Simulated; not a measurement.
# Na4Ca8Cr2, r2SCAN: a self-consistent calculation at fixed positions

Program: an electronic-structure code (development build), plane waves with its own PAW datasets. The cell is a known structure type with other elements put in, at an estimated volume. It was generated, and needn't be a real material.

## Input

Lengths are in Å, energies in eV and positions fractional. Keys for the starting density, mixing and convergence are left out.

```yaml
crystal:
  lattice:
    - [3.962109, 0.0, 0.0]
    - [0.0, 11.653469, 0.0]
    - [-0.301047, 0.0, 6.993147]
  atoms:
    - { symbol: Na, position: [0.5153, 0.179, 0.4035] }
    - { symbol: Na, position: [0.4847, 0.679, 0.0965] }
    - { symbol: Na, position: [0.4847, 0.821, 0.5965] }
    - { symbol: Na, position: [0.5153, 0.321, 0.9035] }
    - { symbol: Ca, position: [0.0064, 0.1963, 0.121] }
    - { symbol: Ca, position: [0.9936, 0.6963, 0.379] }
    - { symbol: Ca, position: [0.9936, 0.8037, 0.879] }
    - { symbol: Ca, position: [0.0064, 0.3037, 0.621] }
    - { symbol: Cr, position: [0.0, 0.0, 0.0] }
    - { symbol: Cr, position: [0.0, 0.5, 0.5] }
    - { symbol: Ca, position: [0.4433, 0.9528, 0.2479] }
    - { symbol: Ca, position: [0.5567, 0.4528, 0.2521] }
    - { symbol: Ca, position: [0.5567, 0.0472, 0.7521] }
    - { symbol: Ca, position: [0.4433, 0.5472, 0.7479] }
kpoints:
  mp_grid: { grid: [5, 2, 3], shift: [0.5, 0.0, 0.5] }
magnetization:
  spin_polarized: false
scf:
  occupations: { method: fermi_dirac }
  lower_state_search: "off"
hamiltonian:
  pseudopotentials: { kind: paw }
  xc: r2scan
basis:
  ecutwfc: 500
```

## Result

- Free energy: -27273.9719 eV per cell, -1948.1409 eV per atom (its zero depends on the PAW datasets)
- Energy extrapolated to zero smearing: -27273.6470 eV per cell
- Valence electrons: 144
- k-points at the start of the run: 16
- Spin: not polarised

Electrons near each atom are the smooth valence density's integral over a sphere (radii in Å: Na 1.40, Ca 1.40, Cr 1.40). The spheres may overlap, only waves up to 11 Å⁻¹ are summed, and the values aren't ionic charges.

| Atom | Electrons |
|---|---|
| Na 1 | 8.55 |
| Na 2 | 8.55 |
| Na 3 | 8.55 |
| Na 4 | 8.55 |
| Ca 5 | 8.72 |
| Ca 6 | 8.72 |
| Ca 7 | 8.72 |
| Ca 8 | 8.72 |
| Cr 9 | 13.53 |
| Cr 10 | 13.53 |
| Ca 11 | 8.67 |
| Ca 12 | 8.67 |
| Ca 13 | 8.67 |
| Ca 14 | 8.67 |

Long-wave Fourier components of the smooth valence density, as its integral over the cell times exp(-iG·r), in electrons:

| h k l | d, Å | Re | Im |
|---|---|---|---|
| 0 1 1 | 5.996 | 22.3 | 0.00 |
| 0 1 -1 | 5.996 | 22.3 | 0.00 |
| 0 2 0 | 5.827 | 6.62 | 0.00 |
| 0 2 1 | 4.476 | -9.59 | 0.00 |
| 0 2 -1 | 4.476 | 9.59 | 0.00 |
| 1 0 0 | 3.958 | -4.98 | 0.00 |
| 1 1 0 | 3.748 | 4.13 | 0.00 |
| 1 -1 0 | 3.748 | -4.13 | 0.00 |
| 0 0 2 | 3.497 | 6.64 | 0.00 |
| 0 3 1 | 3.396 | 27.4 | 0.00 |
| 0 3 -1 | 3.396 | 27.4 | 0.00 |
| 1 1 -1 | 3.361 | 42.9 | 0.00 |
| 1 -1 -1 | 3.361 | 42.9 | 0.00 |
| 0 1 2 | 3.349 | 0.50 | 0.00 |

This state isn't known to be the ground state.
